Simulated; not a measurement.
# Sc5Ni4Ge6, a composed functional: a self-consistent calculation at fixed positions

Program: an electronic-structure code (development build), plane waves with its own PAW datasets. The cell is a slab in vacuum. It was generated, and needn't be a real material.

## Input

Lengths are in Å, energies in eV and positions fractional. Keys for the starting density, mixing and convergence are left out.

```yaml
crystal:
  lattice:
    - [8.440688, 0.0, 0.0]
    - [-0.738486, 3.781354, 0.0]
    - [0.0, 0.0, 24.1945952]
  atoms:
    - { symbol: Sc, position: [0.786531, 0.277024, 0.64182524] }
    - { symbol: Sc, position: [0.118187, 0.443624, 0.55561554] }
    - { symbol: Sc, position: [0.682915, 0.787853, 0.40777129] }
    - { symbol: Sc, position: [0.529902, 0.69089, 0.5354474] }
    - { symbol: Sc, position: [0.264349, 0.556993, 0.42473308] }
    - { symbol: Ni, position: [0.429176, 0.169872, 0.35131813] }
    - { symbol: Ni, position: [0.784646, 0.310621, 0.5024408] }
    - { symbol: Ni, position: [0.373769, 0.092775, 0.60911382] }
    - { symbol: Ni, position: [0.010788, 0.931512, 0.46344242] }
    - { symbol: Ge, position: [0.517174, 0.659362, 0.64868187] }
    - { symbol: Ge, position: [0.930061, 0.417798, 0.40707283] }
    - { symbol: Ge, position: [0.049598, 0.897966, 0.63679489] }
    - { symbol: Ge, position: [0.871895, 0.838489, 0.55565081] }
    - { symbol: Ge, position: [0.28632, 0.073881, 0.50996293] }
    - { symbol: Ge, position: [0.510072, 0.202425, 0.45670233] }
kpoints:
  mp_grid: { grid: [2, 5, 1], shift: [0.5, 0.5, 0.0] }
magnetization:
  spin_polarized: false
scf:
  occupations: { method: fermi_dirac, width: 0.0202 }
  lower_state_search: "off"
hamiltonian:
  pseudopotentials: { kind: paw }
  xc:
    exchange: { pbe: { weight: 1.0, kappa: 1.078, mu: 0.2436 } }
    correlation: { pbe: { weight: 1.0, beta: 0.0309 } }
efield:
  axis: 3
  dipole_correction: true
basis:
  ecutwfc: 420
```

## Result

- Free energy: -60142.1237 eV per cell, -4009.4749 eV per atom (its zero depends on the PAW datasets)
- Energy extrapolated to zero smearing: -60142.1149 eV per cell
- Valence electrons: 211
- k-points at the start of the run: 5
- Spin: not polarised

Electrons near each atom are the smooth valence density's integral over a sphere (radii in Å: Sc 1.40, Ni 1.38, Ge 1.40). The spheres may overlap, only waves up to 11 Å⁻¹ are summed, and the values aren't ionic charges.

| Atom | Electrons |
|---|---|
| Sc 1 | 9.35 |
| Sc 2 | 9.68 |
| Sc 3 | 9.53 |
| Sc 4 | 9.62 |
| Sc 5 | 9.48 |
| Ni 6 | 17.18 |
| Ni 7 | 17.67 |
| Ni 8 | 17.54 |
| Ni 9 | 17.68 |
| Ge 10 | 12.88 |
| Ge 11 | 13.02 |
| Ge 12 | 12.96 |
| Ge 13 | 13.29 |
| Ge 14 | 13.50 |
| Ge 15 | 13.44 |

Long-wave Fourier components of the smooth valence density, as its integral over the cell times exp(-iG·r), in electrons:

| h k l | d, Å | Re | Im |
|---|---|---|---|
| 0 0 1 | 24.195 | -176 | 12.8 |
| 0 0 2 | 12.097 | 92.4 | -14.0 |
| 1 0 0 | 8.284 | -7.53 | 0.35 |
| 0 0 3 | 8.065 | -12.7 | 1.75 |
| 1 0 1 | 7.838 | -0.73 | 2.61 |
| 1 0 -1 | 7.838 | 1.27 | -6.41 |
| 1 0 2 | 6.835 | 12.7 | 1.96 |
| 1 0 -2 | 6.835 | 16.8 | 9.29 |
| 0 0 4 | 6.049 | -23.6 | 14.9 |
| 1 0 3 | 5.779 | -15.5 | -12.0 |
| 1 0 -3 | 5.779 | -31.3 | -6.50 |
| 1 0 4 | 4.885 | 6.54 | 19.6 |
| 1 0 -4 | 4.885 | 27.2 | 1.22 |
| 0 0 5 | 4.839 | 13.1 | -23.9 |

This state isn't known to be the ground state.
